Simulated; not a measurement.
# Cd6Zn8, a composed functional: a self-consistent calculation at fixed positions

Program: an electronic-structure code (development build), plane waves with its own PAW datasets. The cell is a known structure type with other elements put in, then strained and with its atoms displaced. It was generated, and needn't be a real material.

## Input

Lengths are in Å, energies in eV and positions fractional. Keys for the starting density, mixing and convergence are left out.

```yaml
crystal:
  lattice:
    - [-4.705514, 4.655579, 4.673025]
    - [4.736965, -4.699086, 4.747983]
    - [4.687429, 4.681001, -4.716532]
  atoms:
    - { symbol: Cd, position: [0.248077, 0.74975, 0.505616] }
    - { symbol: Cd, position: [0.738159, 0.232328, 0.497286] }
    - { symbol: Cd, position: [0.495583, 0.234167, 0.7479] }
    - { symbol: Cd, position: [0.513053, 0.755362, 0.255978] }
    - { symbol: Cd, position: [0.238735, 0.505131, 0.744487] }
    - { symbol: Cd, position: [0.767067, 0.508506, 0.248291] }
    - { symbol: Zn, position: [0.372537, 0.372885, 0.363657] }
    - { symbol: Zn, position: [0.382958, 0.991335, 0.993687] }
    - { symbol: Zn, position: [0.990226, 0.002367, 0.614403] }
    - { symbol: Zn, position: [0.007078, 0.397359, 0.009415] }
    - { symbol: Zn, position: [0.613198, 0.991624, 1.6e-05] }
    - { symbol: Zn, position: [0.618527, 0.611404, 0.621893] }
    - { symbol: Zn, position: [0.003525, 0.618696, 0.998142] }
    - { symbol: Zn, position: [0.001274, 0.009214, 0.360251] }
kpoints:
  mp_grid: { grid: [3, 3, 3], shift: [0.0, 0.5, 0.0] }
magnetization:
  spin_polarized: false
scf:
  occupations: { method: fermi_dirac }
  lower_state_search: "off"
hamiltonian:
  pseudopotentials: { kind: paw }
  xc: { exchange: { pbe: 0.4, rpw86: 0.6 }, correlation: pbesol }
basis:
  ecutwfc: 420
```

## Result

- Free energy: -76478.9421 eV per cell, -5462.7816 eV per atom (its zero depends on the PAW datasets)
- Energy extrapolated to zero smearing: -76478.8549 eV per cell
- Valence electrons: 216
- k-points at the start of the run: 14
- Spin: not polarised

Electrons near each atom are the smooth valence density's integral over a sphere (radii in Å: Cd 1.40, Zn 1.40). The spheres may overlap, only waves up to 11 Å⁻¹ are summed, and the values aren't ionic charges.

| Atom | Electrons |
|---|---|
| Cd 1 | 18.58 |
| Cd 2 | 18.58 |
| Cd 3 | 18.58 |
| Cd 4 | 18.59 |
| Cd 5 | 18.57 |
| Cd 6 | 18.58 |
| Zn 7 | 11.27 |
| Zn 8 | 11.58 |
| Zn 9 | 11.16 |
| Zn 10 | 11.58 |
| Zn 11 | 11.58 |
| Zn 12 | 11.27 |
| Zn 13 | 11.57 |
| Zn 14 | 11.16 |

Long-wave Fourier components of the smooth valence density, as its integral over the cell times exp(-iG·r), in electrons:

| h k l | d, Å | Re | Im |
|---|---|---|---|
| 0 1 0 | 6.685 | -21.0 | 2.18 |
| 0 1 -1 | 6.662 | -24.7 | 1.29 |
| 1 -1 0 | 6.645 | -28.9 | 1.74 |
| 1 0 -1 | 6.641 | -24.7 | 1.83 |
| 0 0 1 | 6.620 | -24.2 | -1.66 |
| 1 0 0 | 6.601 | -22.5 | 0.09 |
| 1 -1 -1 | 4.712 | -26.3 | 3.02 |
| 1 1 -1 | 4.710 | -26.1 | -4.91 |
| 1 -1 1 | 4.668 | -24.3 | -6.66 |
| 0 2 -1 | 3.863 | 22.1 | 6.06 |
| 1 -2 0 | 3.861 | 24.2 | 1.91 |
| 1 -2 1 | 3.844 | 28.5 | 0.83 |
| 1 1 -2 | 3.841 | 24.1 | 3.58 |
| 0 1 1 | 3.839 | 19.7 | 2.44 |

This state isn't known to be the ground state.
